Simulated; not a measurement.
# Cd2Sn2Li4S8, a composed functional: a self-consistent calculation at fixed positions

Program: an electronic-structure code (development build), plane waves with its own PAW datasets. The cell is a known structure type with other elements put in, at an estimated volume, with no exact symmetry. It was generated, and needn't be a real material.

## Input

Lengths are in Å, energies in eV and positions fractional. Keys for the starting density, mixing and convergence are left out.

```yaml
crystal:
  lattice:
    - [7.99470103, -0.13450453, -0.25548152]
    - [-0.11907513, 7.21936978, -0.02965173]
    - [-0.2102921, -0.02756941, 6.51844757]
  atoms:
    - { symbol: Cd, position: [0.991642, 0.851592, 0.364993] }
    - { symbol: Cd, position: [0.512958, 0.152186, 0.855498] }
    - { symbol: Sn, position: [0.495081, 0.825879, 0.344743] }
    - { symbol: Sn, position: [0.011248, 0.158979, 0.893627] }
    - { symbol: Li, position: [0.760916, 0.686128, 0.850592] }
    - { symbol: Li, position: [0.733321, 0.335184, 0.405904] }
    - { symbol: Li, position: [0.256615, 0.66905, 0.90289] }
    - { symbol: Li, position: [0.238111, 0.332196, 0.380686] }
    - { symbol: S, position: [0.985288, 0.873433, 0.790115] }
    - { symbol: S, position: [0.507834, 0.135398, 0.265566] }
    - { symbol: S, position: [0.73019, 0.666779, 0.236745] }
    - { symbol: S, position: [0.789158, 0.333368, 0.76016] }
    - { symbol: S, position: [0.269894, 0.70574, 0.274201] }
    - { symbol: S, position: [0.230055, 0.319486, 0.738044] }
    - { symbol: S, position: [0.507188, 0.832143, 0.714791] }
    - { symbol: S, position: [0.979112, 0.185997, 0.217702] }
kpoints:
  mp_grid: { grid: [3, 3, 3], shift: [0.5, 0.5, 0.5] }
magnetization:
  spin_polarized: false
scf:
  occupations: { method: cold, width: 0.1275 }
  lower_state_search: "off"
hamiltonian:
  pseudopotentials: { kind: paw }
  xc: { exchange: { rpbe: 0.2, slater: 0.8 }, correlation: lda }
basis:
  ecutwfc: 420
```

## Result

- Free energy: -36021.0751 eV per cell, -2251.3172 eV per atom (its zero depends on the PAW datasets)
- Energy extrapolated to zero smearing: -36021.0751 eV per cell
- Valence electrons: 128
- k-points at the start of the run: 14
- Spin: not polarised

Electrons near each atom are the smooth valence density's integral over a sphere (radii in Å: Cd 1.40, Sn 1.40, Li 1.40, S 1.32). The spheres may overlap, only waves up to 11 Å⁻¹ are summed, and the values aren't ionic charges.

| Atom | Electrons |
|---|---|
| Cd 1 | 18.65 |
| Cd 2 | 18.68 |
| Sn 3 | 12.92 |
| Sn 4 | 12.89 |
| Li 5 | 2.84 |
| Li 6 | 2.78 |
| Li 7 | 2.55 |
| Li 8 | 2.66 |
| S 9 | 5.51 |
| S 10 | 5.39 |
| S 11 | 5.34 |
| S 12 | 5.39 |
| S 13 | 5.75 |
| S 14 | 5.36 |
| S 15 | 5.39 |
| S 16 | 5.52 |

Long-wave Fourier components of the smooth valence density, as the integral over the cell of the density times exp(-iG·r), in electrons:

| h k l | d, Å | Re | Im |
|---|---|---|---|
| 1 0 0 | 7.979 | 0.55 | 2.88 |
| 0 1 0 | 7.216 | 32.0 | 0.25 |
| 0 0 1 | 6.508 | 1.77 | -1.41 |
| 1 -1 0 | 5.444 | 0.22 | -3.98 |
| 1 1 0 | 5.264 | 0.88 | 4.76 |
| 1 0 -1 | 5.210 | -2.34 | 8.12 |
| 1 0 1 | 4.891 | -3.92 | -6.20 |
| 0 1 -1 | 4.857 | -29.1 | -24.3 |
| 0 1 1 | 4.809 | 32.7 | -25.2 |
| 1 -1 -1 | 4.253 | -5.49 | 6.71 |
| 1 1 -1 | 4.196 | 0.01 | 5.82 |
| 1 -1 1 | 4.103 | -1.80 | -3.67 |
| 1 1 1 | 3.997 | -5.90 | -9.07 |
| 2 0 0 | 3.990 | 42.5 | -0.12 |

This state isn't known to be the ground state.
